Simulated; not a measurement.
# Ba4Bi2, a composed functional: a self-consistent calculation at fixed positions

Program: an electronic-structure code (development build), plane waves with its own PAW datasets. The cell is a known structure type with other elements put in, at an estimated volume. It was generated, and needn't be a real material.

## Input

Lengths are in Å, energies in eV and positions fractional. Keys for the starting density, mixing and convergence are left out.

```yaml
crystal:
  lattice:
    - [0.0, 5.245713, 0.0]
    - [5.245713, 0.0, 0.0]
    - [2.622857, 2.622857, -9.25591]
  atoms:
    - { symbol: Ba, position: [0.5, 0.0, 0.0] }
    - { symbol: Ba, position: [0.0, 0.5, 0.0] }
    - { symbol: Ba, position: [0.329, 0.329, 0.342] }
    - { symbol: Ba, position: [0.671, 0.671, 0.658] }
    - { symbol: Bi, position: [0.138, 0.138, 0.724] }
    - { symbol: Bi, position: [0.862, 0.862, 0.276] }
kpoints:
  mp_grid: { grid: [3, 3, 1], shift: [0, 0, 0] }
magnetization:
  spin_polarized: false
scf:
  occupations: { method: cold, width: 0.014 }
hamiltonian:
  pseudopotentials: { kind: paw }
  xc:
    exchange: pbe
    correlation: pbe
    exx: [{ coeff: 0.23, omega: 0.661 }, { coeff: 0.082 }]
basis:
  ecutwfc: 420
```

## Result

The hybrid ran on the mesh above. Its free energy and density were then corrected to a 4×4×2 mesh, by adding the change that a PBE run showed between the two meshes.

- Free energy: -48616.6160 eV per cell, -8102.7693 eV per atom (its zero depends on the PAW datasets)
- Valence electrons: 70
- k-points at the start of the run: 4
- Spin: not polarised

Electrons near each atom are the smooth valence density's integral over a sphere (radii in Å: Ba 1.40, Bi 1.40). The spheres may overlap, only waves up to 11 Å⁻¹ are summed, and the values aren't ionic charges.

| Atom | Electrons |
|---|---|
| Ba 1 | 7.41 |
| Ba 2 | 7.41 |
| Ba 3 | 7.34 |
| Ba 4 | 7.34 |
| Bi 5 | 12.97 |
| Bi 6 | 12.97 |

Long-wave Fourier components of the smooth valence density, as its integral over the cell times exp(-iG·r), in electrons:

| h k l | d, Å | Re | Im |
|---|---|---|---|
| 0 0 1 | 9.256 | 3.44 | 0.00 |
| 0 1 0 | 5.047 | 9.12 | 0.00 |
| 0 1 1 | 5.047 | 9.12 | 0.00 |
| 1 0 0 | 5.047 | 9.12 | 0.00 |
| 1 0 1 | 5.047 | 9.12 | 0.00 |
| 0 0 2 | 4.628 | -14.3 | 0.00 |
| 0 1 -1 | 3.997 | -7.61 | 0.00 |
| 1 0 -1 | 3.997 | -7.61 | 0.00 |
| 0 1 2 | 3.997 | -7.59 | 0.00 |
| 1 0 2 | 3.997 | -7.59 | 0.00 |
| 1 1 1 | 3.709 | 19.6 | 0.00 |
| 1 -1 0 | 3.709 | 19.6 | 0.00 |
| 1 1 0 | 3.443 | -16.0 | 0.00 |
| 1 1 2 | 3.443 | -16.0 | 0.00 |

This state isn't known to be the ground state.
